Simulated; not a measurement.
# SnAs, a composed functional: a self-consistent calculation at fixed positions

Program: an electronic-structure code (development build), plane waves with its own PAW datasets. The cell is a known structure type with other elements put in, at an estimated volume, with no exact symmetry. It was generated, and needn't be a real material.

## Input

Lengths are in Å, energies in eV and positions fractional. Keys for the starting density, mixing and convergence are left out.

```yaml
crystal:
  lattice:
    - [-0.09057464, 2.99943436, 3.14400297]
    - [3.01197683, 0.03997694, 3.01345139]
    - [3.08283839, 2.93974435, -0.03088462]
  atoms:
    - { symbol: Sn, position: [0.986042, 0.980009, 0.993065] }
    - { symbol: As, position: [0.244858, 0.223932, 0.24024] }
kpoints:
  mp_grid: { grid: [5, 5, 5], shift: [0.0, 0.0, 0.0] }
magnetization:
  spin_polarized: false
scf:
  occupations: { method: tetrahedron }
  lower_state_search: "off"
hamiltonian:
  pseudopotentials: { kind: paw }
  xc: { exchange: pbe, correlation: none }
basis:
  ecutwfc: 420
```

## Result

- Free energy: -10762.5556 eV per cell, -5381.2778 eV per atom (its zero depends on the PAW datasets)
- Valence electrons: 29
- k-points at the start of the run: 63
- Spin: not polarised

Electrons near each atom are the smooth valence density's integral over a sphere (radii in Å: Sn 1.40, As 1.40). The spheres may overlap, only waves up to 11 Å⁻¹ are summed, and the values aren't ionic charges.

| Atom | Electrons |
|---|---|
| Sn 1 | 12.34 |
| As 2 | 14.17 |

Long-wave Fourier components of the smooth valence density, as its integral over the cell times exp(-iG·r), in electrons:

| h k l | d, Å | Re | Im |
|---|---|---|---|
| 1 0 0 | 3.620 | 9.69 | -10.4 |
| 0 0 1 | 3.525 | 9.88 | -10.7 |
| 1 1 1 | 3.485 | 6.03 | 13.0 |
| 0 1 0 | 3.422 | 10.7 | -9.68 |
| 1 1 0 | 3.090 | -1.91 | -0.24 |
| 0 1 1 | 3.090 | -1.78 | -0.89 |
| 1 0 1 | 2.948 | -1.95 | 0.13 |
| 1 0 -1 | 2.244 | 14.1 | 0.04 |
| 2 1 1 | 2.169 | 12.9 | 4.17 |
| 1 -1 0 | 2.139 | 13.3 | -1.21 |
| 1 2 1 | 2.130 | 12.2 | 5.22 |
| 1 1 2 | 2.127 | 12.6 | 4.05 |
| 0 1 -1 | 2.099 | 13.0 | 1.22 |
| 2 1 0 | 1.901 | 3.09 | 8.01 |

This state isn't known to be the ground state.
